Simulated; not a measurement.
# RuNb, PBE: a self-consistent calculation at fixed positions

Program: an electronic-structure code (development build), plane waves with its own PAW datasets. The cell matches entry 1523016 of the Crystallography Open Database, at 1.017 times its volume per atom.

## Input

Lengths are in Å, energies in eV and positions fractional. Keys for the starting density, mixing and convergence are left out.

```yaml
crystal:
  lattice:
    - [3.06990645, 0.0, 0.0]
    - [0.0, 3.06990645, 0.0]
    - [0.0, 0.0, 3.42687231]
  atoms:
    - { symbol: Ru, position: [0.5, 0.5, 0.5] }
    - { symbol: Nb, position: [0.0, 0.0, 0.0] }
kpoints:
  mp_grid: { grid: [6, 6, 5], shift: [0.0, 0.0, 0.0] }
magnetization:
  spin_polarized: false
scf:
  occupations: { method: fermi_dirac }
hamiltonian:
  pseudopotentials: { kind: paw }
  xc: pbe
basis:
  ecutwfc: 420
```

## Result

- Free energy: -10431.3595 eV per cell, -5215.6798 eV per atom (its zero depends on the PAW datasets)
- Energy extrapolated to zero smearing: -10431.3097 eV per cell
- Valence electrons: 29
- k-points at the start of the run: 30
- Spin: not polarised

Electrons near each atom are the smooth valence density's integral over a sphere (radii in Å: Ru 1.40, Nb 1.40). The spheres may overlap, only waves up to 11 Å⁻¹ are summed, and the values aren't ionic charges.

| Atom | Electrons |
|---|---|
| Ru 1 | 15.29 |
| Nb 2 | 11.43 |

Long-wave Fourier components of the smooth valence density, as its integral over the cell times exp(-iG·r), in electrons:

| h k l | d, Å | Re | Im |
|---|---|---|---|
| 0 0 1 | 3.427 | -3.04 | 0.00 |
| 0 1 0 | 3.070 | -2.93 | 0.00 |
| 1 0 0 | 3.070 | -2.93 | 0.00 |
| 0 1 1 | 2.287 | 11.7 | 0.00 |
| 0 1 -1 | 2.287 | 11.7 | 0.00 |
| 1 0 1 | 2.287 | 11.7 | 0.00 |
| 1 0 -1 | 2.287 | 11.7 | 0.00 |
| 1 1 0 | 2.171 | 10.8 | 0.00 |
| 1 -1 0 | 2.171 | 10.8 | 0.00 |
| 1 1 1 | 1.834 | -1.79 | 0.00 |
| 1 1 -1 | 1.834 | -1.79 | 0.00 |
| 1 -1 1 | 1.834 | -1.79 | 0.00 |
| 1 -1 -1 | 1.834 | -1.79 | 0.00 |
| 0 0 2 | 1.713 | 6.84 | 0.00 |

This state isn't known to be the ground state.
